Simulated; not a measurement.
# MnMg7S8, PBE: a self-consistent calculation at fixed positions

Program: an electronic-structure code (development build), plane waves with its own PAW datasets. The cell is a crystal's, with a point defect. It was generated, and needn't be a real material.

## Input

Lengths are in Å, energies in eV and positions fractional. Keys for the starting density, mixing and convergence are left out.

```yaml
crystal:
  lattice:
    - [0.0, 5.20374018, 5.20374018]
    - [5.20374018, 0.0, 5.20374018]
    - [5.20374018, 5.20374018, 0.0]
  atoms:
    - { symbol: Mn, position: [0.0, 0.0, 0.0], spin: -2.0 }
    - { symbol: Mg, position: [0.0, 0.0, 0.5] }
    - { symbol: Mg, position: [0.0, 0.5, 0.0] }
    - { symbol: Mg, position: [0.0, 0.5, 0.5] }
    - { symbol: Mg, position: [0.5, 0.0, 0.0] }
    - { symbol: Mg, position: [0.5, 0.0, 0.5] }
    - { symbol: Mg, position: [0.5, 0.5, 0.0] }
    - { symbol: Mg, position: [0.5, 0.5, 0.5] }
    - { symbol: S, position: [0.25, 0.25, 0.25] }
    - { symbol: S, position: [0.25, 0.25, 0.75] }
    - { symbol: S, position: [0.25, 0.75, 0.25] }
    - { symbol: S, position: [0.25, 0.75, 0.75] }
    - { symbol: S, position: [0.75, 0.25, 0.25] }
    - { symbol: S, position: [0.75, 0.25, 0.75] }
    - { symbol: S, position: [0.75, 0.75, 0.25] }
    - { symbol: S, position: [0.75, 0.75, 0.75] }
kpoints:
  mp_grid: { grid: [3, 3, 3], shift: [0.0, 0.0, 0.0] }
magnetization:
  spin_polarized: true
scf:
  occupations: { method: fermi_dirac, width: 0.035 }
hamiltonian:
  pseudopotentials: { kind: paw }
  xc: pbe
basis:
  ecutwfc: 420
```

## Result

- Free energy: -24603.0578 eV per cell, -1537.6911 eV per atom (its zero depends on the PAW datasets)
- Valence electrons: 133
- Spin: collinear
- Total spin moment of the cell: about -5.0 μB

Electrons near each atom are the smooth valence density's integral over a sphere (radii in Å: Mn 1.40, Mg 1.40, S 1.32). The spheres may overlap, only waves up to 11 Å⁻¹ are summed, and the values aren't ionic charges. The spin moments are the program's own, from other spheres that don't overlap.

| Atom | Electrons | Spin moment, μB |
|---|---|---|
| Mn 1 | 13.91 | -4.28 |
| Mg 2 | 8.95 | 0.00 |
| Mg 3 | 8.95 | 0.00 |
| Mg 4 | 8.95 | 0.00 |
| Mg 5 | 8.95 | 0.00 |
| Mg 6 | 8.95 | 0.00 |
| Mg 7 | 8.95 | 0.00 |
| Mg 8 | 8.96 | -0.03 |
| S 9 | 5.48 | 0.00 |
| S 10 | 5.47 | -0.04 |
| S 11 | 5.47 | -0.04 |
| S 12 | 5.47 | -0.04 |
| S 13 | 5.47 | -0.04 |
| S 14 | 5.47 | -0.04 |
| S 15 | 5.47 | -0.04 |
| S 16 | 5.48 | 0.00 |

Long-wave Fourier components of the smooth valence density, as its integral over the cell times exp(-iG·r), in electrons:

| h k l | d, Å | Re | Im |
|---|---|---|---|
| 0 0 1 | 6.009 | 4.52 | 0.00 |
| 0 1 0 | 6.009 | 4.52 | 0.00 |
| 1 0 0 | 6.009 | 4.52 | 0.00 |
| 1 1 1 | 6.009 | 4.52 | 0.00 |
| 0 1 1 | 5.204 | 4.37 | 0.00 |
| 1 0 1 | 5.204 | 4.37 | 0.00 |
| 1 1 0 | 5.204 | 4.37 | 0.00 |
| 0 1 -1 | 3.680 | 3.80 | 0.00 |
| 1 0 -1 | 3.680 | 3.80 | 0.00 |
| 1 1 2 | 3.680 | 3.80 | 0.00 |
| 1 -1 0 | 3.680 | 3.80 | 0.00 |
| 1 2 1 | 3.680 | 3.80 | 0.00 |
| 2 1 1 | 3.680 | 3.80 | 0.00 |
| 0 1 2 | 3.138 | 3.39 | 0.00 |

This state isn't known to be the ground state.
